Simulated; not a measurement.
# Co4Ba2P8, a composed functional: a self-consistent calculation at fixed positions

Program: an electronic-structure code (development build), plane waves with its own PAW datasets. The cell is a known structure type with other elements put in, then strained and with its atoms displaced. It was generated, and needn't be a real material.

## Input

Lengths are in Å, energies in eV and positions fractional. Keys for the starting density, mixing and convergence are left out.

```yaml
crystal:
  lattice:
    - [-3.252874, 4.39877, 0.041814]
    - [3.140962, 0.020756, 10.766181]
    - [3.180255, 4.345396, -0.003298]
  atoms:
    - { symbol: Co, position: [0.25767, 0.572099, 0.983265] }
    - { symbol: Co, position: [0.964953, 0.915292, 0.275986] }
    - { symbol: Co, position: [0.748205, 0.436296, 0.002141] }
    - { symbol: Co, position: [0.038195, 0.067387, 0.722187] }
    - { symbol: Ba, position: [0.136971, 0.245543, 0.159009] }
    - { symbol: Ba, position: [0.850873, 0.748827, 0.878973] }
    - { symbol: P, position: [0.114181, 0.592755, 0.426534] }
    - { symbol: P, position: [0.475632, 0.579536, 0.529707] }
    - { symbol: P, position: [0.52527, 0.909737, 0.46033] }
    - { symbol: P, position: [0.361477, 0.894909, 0.112573] }
    - { symbol: P, position: [0.873181, 0.411834, 0.617028] }
    - { symbol: P, position: [0.496871, 0.401209, 0.509099] }
    - { symbol: P, position: [0.46932, 0.092889, 0.511708] }
    - { symbol: P, position: [0.584507, 0.102659, 0.86388] }
kpoints:
  mp_grid: { grid: [4, 2, 4], shift: [0.0, 0.0, 0.0] }
magnetization:
  spin_polarized: false
scf:
  occupations: { method: fermi_dirac }
  lower_state_search: "off"
hamiltonian:
  pseudopotentials: { kind: paw }
  xc:
    exchange: { pbe: { weight: 1.0, kappa: 0.806, mu: 0.238 } }
    correlation: pbesol
basis:
  ecutwfc: 420
```

## Result

- Free energy: -38597.7120 eV per cell, -2756.9794 eV per atom (its zero depends on the PAW datasets)
- Energy extrapolated to zero smearing: -38597.2836 eV per cell
- Valence electrons: 128
- k-points at the start of the run: 20
- Spin: not polarised

Electrons near each atom are the smooth valence density's integral over a sphere (radii in Å: Co 1.39, Ba 1.40, P 1.39). The spheres may overlap, only waves up to 11 Å⁻¹ are summed, and the values aren't ionic charges.

| Atom | Electrons |
|---|---|
| Co 1 | 16.38 |
| Co 2 | 16.62 |
| Co 3 | 16.54 |
| Co 4 | 16.40 |
| Ba 5 | 7.34 |
| Ba 6 | 7.36 |
| P 7 | 4.75 |
| P 8 | 4.84 |
| P 9 | 4.63 |
| P 10 | 4.63 |
| P 11 | 4.98 |
| P 12 | 4.75 |
| P 13 | 4.83 |
| P 14 | 4.53 |

Long-wave Fourier components of the smooth valence density, as its integral over the cell times exp(-iG·r), in electrons:

| h k l | d, Å | Re | Im |
|---|---|---|---|
| 0 1 0 | 10.788 | -1.07 | 2.03 |
| 0 2 0 | 5.394 | 35.2 | 0.67 |
| 1 0 0 | 5.095 | 22.7 | -1.40 |
| 1 -1 0 | 5.057 | 14.6 | -3.28 |
| 0 0 1 | 5.008 | 18.7 | 1.78 |
| 0 1 1 | 4.994 | -14.6 | -0.28 |
| 1 0 1 | 4.372 | 0.54 | -0.27 |
| 1 1 0 | 4.259 | 23.1 | 0.40 |
| 0 1 -1 | 4.194 | -31.6 | 3.90 |
| 1 -2 0 | 4.193 | 33.0 | -2.23 |
| 0 2 1 | 4.170 | 29.8 | 4.00 |
| 1 1 1 | 4.064 | 15.0 | 0.08 |
| 1 -1 1 | 4.039 | -13.0 | -1.48 |
| 0 3 0 | 3.596 | -5.83 | 1.28 |

This state isn't known to be the ground state.
